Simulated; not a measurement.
# Nd2Cr2As2ON, PBE: a self-consistent calculation at fixed positions

Program: an electronic-structure code (development build), plane waves with its own PAW datasets. The cell is a crystal's, with a point defect. It was generated, and needn't be a real material.

## Input

Lengths are in Å, energies in eV and positions fractional. Keys for the starting density, mixing and convergence are left out.

```yaml
crystal:
  lattice:
    - [4.09562, -0.0006, -0.056526]
    - [-0.0006, 4.11337, -0.026185]
    - [-0.126378, -0.058544, 8.983768]
  atoms:
    - { symbol: Nd, position: [0.277778, 0.256386, 0.135504] }
    - { symbol: Nd, position: [0.742993, 0.74528, 0.861871] }
    - { symbol: Cr, position: [0.72216, 0.245196, 0.504144] }
    - { symbol: Cr, position: [0.26056, 0.746105, 0.496737] }
    - { symbol: As, position: [0.247941, 0.245008, 0.657548] }
    - { symbol: As, position: [0.754362, 0.754645, 0.329318] }
    - { symbol: O, position: [0.766232, 0.268529, 0.005274] }
    - { symbol: "N", position: [0.229524, 0.750189, 0.004616] }
kpoints:
  mp_grid: { grid: [5, 5, 2], shift: [0.0, 0.0, 0.0] }
magnetization:
  spin_polarized: false
scf:
  occupations: { method: fermi_dirac }
  lower_state_search: "off"
hamiltonian:
  pseudopotentials: { kind: paw }
  xc: pbe
basis:
  ecutwfc: 420
```

## Result

- Free energy: -32084.3753 eV per cell, -4010.5469 eV per atom (its zero depends on the PAW datasets)
- Energy extrapolated to zero smearing: -32083.7571 eV per cell
- Valence electrons: 97
- k-points at the start of the run: 26
- Spin: not polarised

Electrons near each atom are the smooth valence density's integral over a sphere (radii in Å: Nd 1.40, Cr 1.40, As 1.40, O 0.95, N 1.02). The spheres may overlap, only waves up to 11 Å⁻¹ are summed, and the values aren't ionic charges.

| Atom | Electrons |
|---|---|
| Nd 1 | 11.55 |
| Nd 2 | 11.51 |
| Cr 3 | 13.30 |
| Cr 4 | 13.30 |
| As 5 | 14.25 |
| As 6 | 14.15 |
| O 7 | 5.62 |
| N 8 | 4.73 |

Long-wave Fourier components of the smooth valence density, as its integral over the cell times exp(-iG·r), in electrons:

| h k l | d, Å | Re | Im |
|---|---|---|---|
| 0 0 1 | 8.981 | -14.0 | -0.74 |
| 0 0 2 | 4.490 | 18.3 | -1.76 |
| 0 1 0 | 4.113 | -0.44 | -0.94 |
| 1 0 0 | 4.094 | -3.10 | 0.95 |
| 1 0 -1 | 3.765 | -4.50 | 1.32 |
| 0 1 -1 | 3.758 | -8.88 | -0.35 |
| 0 1 1 | 3.721 | 6.13 | -0.15 |
| 1 0 1 | 3.687 | 8.94 | 2.50 |
| 1 0 -2 | 3.068 | 28.7 | -1.80 |
| 0 1 -2 | 3.053 | 31.3 | -2.72 |
| 0 1 2 | 3.014 | -32.3 | -2.63 |
| 0 0 3 | 2.994 | -1.77 | 1.63 |
| 1 0 2 | 2.984 | -30.7 | 0.19 |
| 1 -1 0 | 2.903 | 6.24 | -1.92 |

This state isn't known to be the ground state.
